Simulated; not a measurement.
# CaTiO3, PBEsol: a self-consistent calculation at fixed positions

Program: an electronic-structure code (development build), plane waves with its own PAW datasets. The cell matches entry 1011211 of the Crystallography Open Database, at 0.978 times its volume per atom.

## Input

Lengths are in Å, energies in eV and positions fractional. Keys for the starting density, mixing and convergence are left out.

```yaml
crystal:
  lattice:
    - [3.766526, 0.0, 0.0]
    - [0.0, 3.766526, 0.0]
    - [0.0, 0.0, 3.766526]
  atoms:
    - { symbol: Ca, position: [0.0, 0.0, 0.0] }
    - { symbol: Ti, position: [0.5, 0.5, 0.5] }
    - { symbol: O, position: [0.5, 0.5, 0.0] }
    - { symbol: O, position: [0.0, 0.5, 0.5] }
    - { symbol: O, position: [0.5, 0.0, 0.5] }
kpoints:
  mp_grid: { grid: [5, 5, 5], shift: [0.5, 0.5, 0.5] }
magnetization:
  spin_polarized: false
scf:
  occupations: { method: fermi_dirac }
  lower_state_search: "off"
hamiltonian:
  pseudopotentials: { kind: paw }
  xc: pbesol
basis:
  ecutwfc: 420
```

## Result

- Free energy: -5958.2804 eV per cell, -1191.6561 eV per atom (its zero depends on the PAW datasets)
- Energy extrapolated to zero smearing: -5958.2804 eV per cell
- Valence electrons: 40
- k-points at the start of the run: 10
- Spin: not polarised

Electrons near each atom are the smooth valence density's integral over a sphere (radii in Å: Ca 1.40, Ti 1.40, O 0.95). The spheres may overlap, only waves up to 11 Å⁻¹ are summed, and the values aren't ionic charges.

| Atom | Electrons |
|---|---|
| Ca 1 | 8.43 |
| Ti 2 | 12.85 |
| O 3 | 5.78 |
| O 4 | 5.78 |
| O 5 | 5.78 |

Long-wave Fourier components of the smooth valence density, as its integral over the cell times exp(-iG·r), in electrons:

| h k l | d, Å | Re | Im |
|---|---|---|---|
| 0 0 1 | 3.767 | -6.84 | 0.00 |
| 0 1 0 | 3.767 | -6.84 | 0.00 |
| 1 0 0 | 3.767 | -6.84 | 0.00 |
| 0 1 1 | 2.663 | 7.39 | 0.00 |
| 0 1 -1 | 2.663 | 7.39 | 0.00 |
| 1 0 1 | 2.663 | 7.39 | 0.00 |
| 1 0 -1 | 2.663 | 7.39 | 0.00 |
| 1 1 0 | 2.663 | 7.39 | 0.00 |
| 1 -1 0 | 2.663 | 7.39 | 0.00 |
| 1 1 1 | 2.175 | 8.88 | 0.00 |
| 1 1 -1 | 2.175 | 8.88 | 0.00 |
| 1 -1 1 | 2.175 | 8.88 | 0.00 |
| 1 -1 -1 | 2.175 | 8.88 | 0.00 |
| 0 0 2 | 1.883 | 16.0 | 0.00 |

This state isn't known to be the ground state.
